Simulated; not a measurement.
# Ti2O4, PBE: a self-consistent calculation at fixed positions

Program: an electronic-structure code (development build), plane waves with its own PAW datasets. The cell matches entry 1530151 of the Crystallography Open Database, at 1.000 times its volume per atom.

## Input

Lengths are in Å, energies in eV and positions fractional. Keys for the starting density, mixing and convergence are left out.

```yaml
crystal:
  lattice:
    - [-1.89, 1.89, 4.755]
    - [1.89, -1.89, 4.755]
    - [1.89, 1.89, -4.755]
  atoms:
    - { symbol: Ti, position: [0.0, 0.0, 0.0] }
    - { symbol: Ti, position: [0.75, 0.25, 0.5] }
    - { symbol: O, position: [0.1775, 0.1775, 0.0] }
    - { symbol: O, position: [0.9275, 0.4275, 0.5] }
    - { symbol: O, position: [0.5725, 0.0725, 0.5] }
    - { symbol: O, position: [0.8225, 0.8225, 0.0] }
kpoints:
  mp_grid: { grid: [5, 5, 7], shift: [0.5, 0.5, 0.5] }
magnetization:
  spin_polarized: false
scf:
  occupations: { method: fermi_dirac, width: 0.0196 }
  lower_state_search: "off"
hamiltonian:
  pseudopotentials: { kind: paw }
  xc: pbe
basis:
  ecutwfc: 420
```

## Result

- Free energy: -7272.8305 eV per cell, -1212.1384 eV per atom (its zero depends on the PAW datasets)
- Energy extrapolated to zero smearing: -7272.8305 eV per cell
- Valence electrons: 48
- k-points at the start of the run: 54
- Spin: not polarised

Electrons near each atom are the smooth valence density's integral over a sphere (radii in Å: Ti 1.40, O 0.95). The spheres may overlap, only waves up to 11 Å⁻¹ are summed, and the values aren't ionic charges.

| Atom | Electrons |
|---|---|
| Ti 1 | 13.05 |
| Ti 2 | 13.05 |
| O 3 | 5.91 |
| O 4 | 5.91 |
| O 5 | 5.91 |
| O 6 | 5.91 |

Long-wave Fourier components of the smooth valence density, as its integral over the cell times exp(-iG·r), in electrons:

| h k l | d, Å | Re | Im |
|---|---|---|---|
| 1 0 -1 | 3.513 | 12.3 | -12.3 |
| 0 1 0 | 3.513 | 12.3 | -12.3 |
| 0 1 -1 | 3.513 | 12.3 | 12.3 |
| 1 0 0 | 3.513 | 12.3 | 12.3 |
| 2 1 -2 | 2.429 | -1.59 | -1.59 |
| 1 2 -2 | 2.429 | -1.59 | 1.59 |
| 1 2 -1 | 2.429 | -1.59 | -1.59 |
| 2 1 -1 | 2.429 | -1.59 | 1.59 |
| 2 2 -2 | 2.377 | 7.82 | 0.00 |
| 2 0 -1 | 2.330 | 2.50 | 0.00 |
| 0 2 -1 | 2.330 | 2.50 | 0.00 |
| 1 1 0 | 2.330 | 2.50 | 0.00 |
| 1 1 -2 | 2.330 | 2.50 | 0.00 |
| 1 -1 1 | 1.890 | 20.5 | 0.00 |

This state isn't known to be the ground state.
